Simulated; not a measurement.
# Hg2P2O8Li2Ir, r2SCAN: a self-consistent calculation at fixed positions

Program: an electronic-structure code (development build), plane waves with its own PAW datasets. The cell is a crystal's, with a point defect. It was generated, and needn't be a real material.

## Input

Lengths are in Å, energies in eV and positions fractional. Keys for the starting density, mixing and convergence are left out.

```yaml
crystal:
  lattice:
    - [4.738349, 0.007217, 0.009321]
    - [0.007217, 4.690964, -0.051171]
    - [0.016333, -0.089668, 8.27176]
  atoms:
    - { symbol: Hg, position: [0.495689, 0.995509, 0.160561] }
    - { symbol: Hg, position: [0.001176, 0.502488, 0.83824] }
    - { symbol: P, position: [0.000548, 0.505613, 0.259065] }
    - { symbol: P, position: [0.493513, 0.997774, 0.741487] }
    - { symbol: O, position: [0.192081, 0.312799, 0.138151] }
    - { symbol: O, position: [0.31395, 0.814708, 0.860815] }
    - { symbol: O, position: [0.815227, 0.681567, 0.138528] }
    - { symbol: O, position: [0.682317, 0.181331, 0.861713] }
    - { symbol: O, position: [0.200293, 0.690067, 0.369745] }
    - { symbol: O, position: [0.696279, 0.797798, 0.632523] }
    - { symbol: O, position: [0.795025, 0.299761, 0.369719] }
    - { symbol: O, position: [0.304614, 0.193148, 0.629374] }
    - { symbol: Li, position: [0.498903, 0.503497, 0.502322] }
    - { symbol: Li, position: [0.997072, 0.99691, 0.501455] }
    - { symbol: Ir, position: [0.494998, 0.47208, 0.940543] }
kpoints:
  mp_grid: { grid: [4, 4, 2], shift: [0.5, 0.0, 0.5] }
magnetization:
  spin_polarized: false
scf:
  occupations: { method: cold, width: 0.2845 }
  lower_state_search: "off"
hamiltonian:
  pseudopotentials: { kind: paw }
  xc: r2scan
total_charge: 1
basis:
  ecutwfc: 500
```

## Result

- Free energy: -46088.9329 eV per cell, -3072.5955 eV per atom (its zero depends on the PAW datasets)
- Energy extrapolated to zero smearing: -46088.9307 eV per cell
- Valence electrons: 120
- k-points at the start of the run: 16
- Spin: not polarised

Electrons near each atom are the smooth valence density's integral over a sphere (radii in Å: Hg 1.40, P 1.39, O 0.95, Li 1.40, Ir 1.40). The spheres may overlap, only waves up to 11 Å⁻¹ are summed, and the values aren't ionic charges.

| Atom | Electrons |
|---|---|
| Hg 1 | 18.50 |
| Hg 2 | 18.78 |
| P 3 | 8.45 |
| P 4 | 8.78 |
| O 5 | 5.84 |
| O 6 | 5.97 |
| O 7 | 5.85 |
| O 8 | 6.09 |
| O 9 | 5.84 |
| O 10 | 5.81 |
| O 11 | 5.75 |
| O 12 | 5.81 |
| Li 13 | 3.32 |
| Li 14 | 3.20 |
| Ir 15 | 16.74 |

Long-wave Fourier components of the smooth valence density, as its integral over the cell times exp(-iG·r), in electrons:

| h k l | d, Å | Re | Im |
|---|---|---|---|
| 0 0 1 | 8.270 | 27.3 | 5.85 |
| 1 0 0 | 4.738 | -14.0 | -1.15 |
| 0 1 0 | 4.690 | -13.4 | -1.44 |
| 0 0 2 | 4.135 | -9.81 | 8.39 |
| 1 0 1 | 4.118 | -11.5 | 4.52 |
| 0 1 -1 | 4.118 | -11.9 | 12.2 |
| 1 0 -1 | 4.104 | -11.5 | -5.93 |
| 0 1 1 | 4.042 | -10.5 | -15.5 |
| 1 1 0 | 3.338 | -21.2 | 2.08 |
| 1 -1 0 | 3.328 | -20.5 | -2.12 |
| 0 1 -2 | 3.136 | -8.66 | 27.6 |
| 1 0 2 | 3.122 | -7.51 | 15.3 |
| 1 1 -1 | 3.110 | -7.67 | -1.12 |
| 1 0 -2 | 3.109 | -7.50 | -15.3 |

This state isn't known to be the ground state.
